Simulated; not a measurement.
# Pt2Mg2, a composed functional: a self-consistent calculation at fixed positions

Program: an electronic-structure code (development build), plane waves with its own PAW datasets. The cell is a known structure type with other elements put in, then strained and with its atoms displaced. It was generated, and needn't be a real material.

## Input

Lengths are in Å, energies in eV and positions fractional. Keys for the starting density, mixing and convergence are left out.

```yaml
crystal:
  lattice:
    - [1.850213, 3.204788, -0.020873]
    - [-1.834743, 3.195856, -0.034582]
    - [0.016567, -0.038692, 4.468616]
  atoms:
    - { symbol: Pt, position: [0.983319, 0.024407, 0.994883] }
    - { symbol: Pt, position: [0.008811, 0.990114, 0.536004] }
    - { symbol: Mg, position: [0.342411, 0.332982, 0.249334] }
    - { symbol: Mg, position: [0.725241, 0.632179, 0.741562] }
kpoints:
  mp_grid: { grid: [6, 6, 4], shift: [0.5, 0.5, 0.5] }
magnetization:
  spin_polarized: false
scf:
  occupations: { method: gaussian, width: 0.0296 }
  lower_state_search: "off"
hamiltonian:
  pseudopotentials: { kind: paw }
  xc: { exchange: pbe, correlation: none }
basis:
  ecutwfc: 420
```

## Result

- Free energy: -28600.7086 eV per cell, -7150.1771 eV per atom (its zero depends on the PAW datasets)
- Energy extrapolated to zero smearing: -28600.7083 eV per cell
- Valence electrons: 56
- k-points at the start of the run: 72
- Spin: not polarised

Electrons near each atom are the smooth valence density's integral over a sphere (radii in Å: Pt 1.40, Mg 1.40). The spheres may overlap, only waves up to 11 Å⁻¹ are summed, and the values aren't ionic charges.

| Atom | Electrons |
|---|---|
| Pt 1 | 18.34 |
| Pt 2 | 18.37 |
| Mg 3 | 10.03 |
| Mg 4 | 10.54 |

Long-wave Fourier components of the smooth valence density, as its integral over the cell times exp(-iG·r), in electrons:

| h k l | d, Å | Re | Im |
|---|---|---|---|
| 0 0 1 | 4.468 | -0.05 | 3.59 |
| 1 0 0 | 3.200 | 17.8 | 1.73 |
| 1 1 0 | 3.200 | 15.1 | 0.34 |
| 0 1 0 | 3.187 | 14.3 | -2.02 |
| 1 1 -1 | 2.623 | -10.7 | -1.51 |
| 0 1 -1 | 2.613 | 11.1 | -3.57 |
| 1 0 -1 | 2.604 | 12.3 | -3.92 |
| 1 0 1 | 2.599 | -11.8 | 6.16 |
| 1 1 1 | 2.580 | 11.5 | 1.03 |
| 0 1 1 | 2.576 | -10.3 | -1.08 |
| 0 0 2 | 2.234 | 2.38 | -3.60 |
| 2 1 0 | 1.850 | 21.0 | -3.26 |
| 1 1 -2 | 1.847 | 16.7 | 0.80 |
| 1 -1 0 | 1.842 | 20.5 | -2.56 |

This state isn't known to be the ground state.
